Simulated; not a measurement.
# Ni4CeCd, PBE: a self-consistent calculation at fixed positions

Program: an electronic-structure code (development build), plane waves with its own PAW datasets. The cell is strained, with displaced atoms. It was generated, and needn't be a real material.

## Input

Lengths are in Å, energies in eV and positions fractional. Keys for the starting density, mixing and convergence are left out.

```yaml
crystal:
  lattice:
    - [-0.126541, 3.518517, 3.551892]
    - [3.437332, -0.039614, 3.464966]
    - [3.422549, 3.416807, -0.024832]
  atoms:
    - { symbol: Ni, position: [0.601971, 0.627524, 0.650161] }
    - { symbol: Ni, position: [0.12886, 0.605894, 0.649996] }
    - { symbol: Ni, position: [0.612977, 0.618643, 0.133567] }
    - { symbol: Ni, position: [0.61074, 0.137662, 0.649222] }
    - { symbol: Ce, position: [0.238242, 0.251314, 0.241783] }
    - { symbol: Cd, position: [0.016112, 0.983756, 0.015444] }
kpoints:
  mp_grid: { grid: [4, 5, 5], shift: [0.0, 0.0, 0.0] }
magnetization:
  spin_polarized: true
scf:
  occupations: { method: gaussian, width: 0.0126 }
hamiltonian:
  pseudopotentials: { kind: paw }
  xc: pbe
basis:
  ecutwfc: 420
```

## Result

- Free energy: -38190.5781 eV per cell, -6365.0963 eV per atom (its zero depends on the PAW datasets)
- Energy extrapolated to zero smearing: -38190.5780 eV per cell
- Valence electrons: 104
- k-points at the start of the run: 51
- Spin: collinear, with every site's spin moment under 0.01 μB

Electrons near each atom are the smooth valence density's integral over a sphere (radii in Å: Ni 1.38, Ce 1.40, Cd 1.40). The spheres may overlap, only waves up to 11 Å⁻¹ are summed, and the values aren't ionic charges.

| Atom | Electrons |
|---|---|
| Ni 1 | 17.91 |
| Ni 2 | 17.92 |
| Ni 3 | 17.90 |
| Ni 4 | 17.91 |
| Ce 5 | 9.54 |
| Cd 6 | 18.90 |

Long-wave Fourier components of the smooth valence density, as its integral over the cell times exp(-iG·r), in electrons:

| h k l | d, Å | Re | Im |
|---|---|---|---|
| 1 0 0 | 4.163 | -8.86 | 9.30 |
| 0 1 0 | 4.029 | -8.35 | 13.9 |
| 0 0 1 | 4.005 | -0.72 | 17.3 |
| 1 1 1 | 3.967 | -7.78 | -15.0 |
| 1 1 0 | 3.519 | 11.0 | -0.22 |
| 0 1 1 | 3.490 | 9.49 | -0.35 |
| 1 0 1 | 3.485 | 9.96 | -3.85 |
| 1 0 -1 | 2.518 | 14.2 | 3.43 |
| 1 -1 0 | 2.517 | 14.7 | 0.00 |
| 2 1 1 | 2.497 | 14.4 | -1.03 |
| 0 1 -1 | 2.456 | 13.7 | 5.13 |
| 1 2 1 | 2.440 | 14.5 | 5.54 |
| 1 1 2 | 2.418 | 13.3 | -5.66 |
| 2 1 0 | 2.155 | 21.6 | 19.6 |

This state isn't known to be the ground state. An open f shell has many self-consistent states, and a run often ends in a higher one.
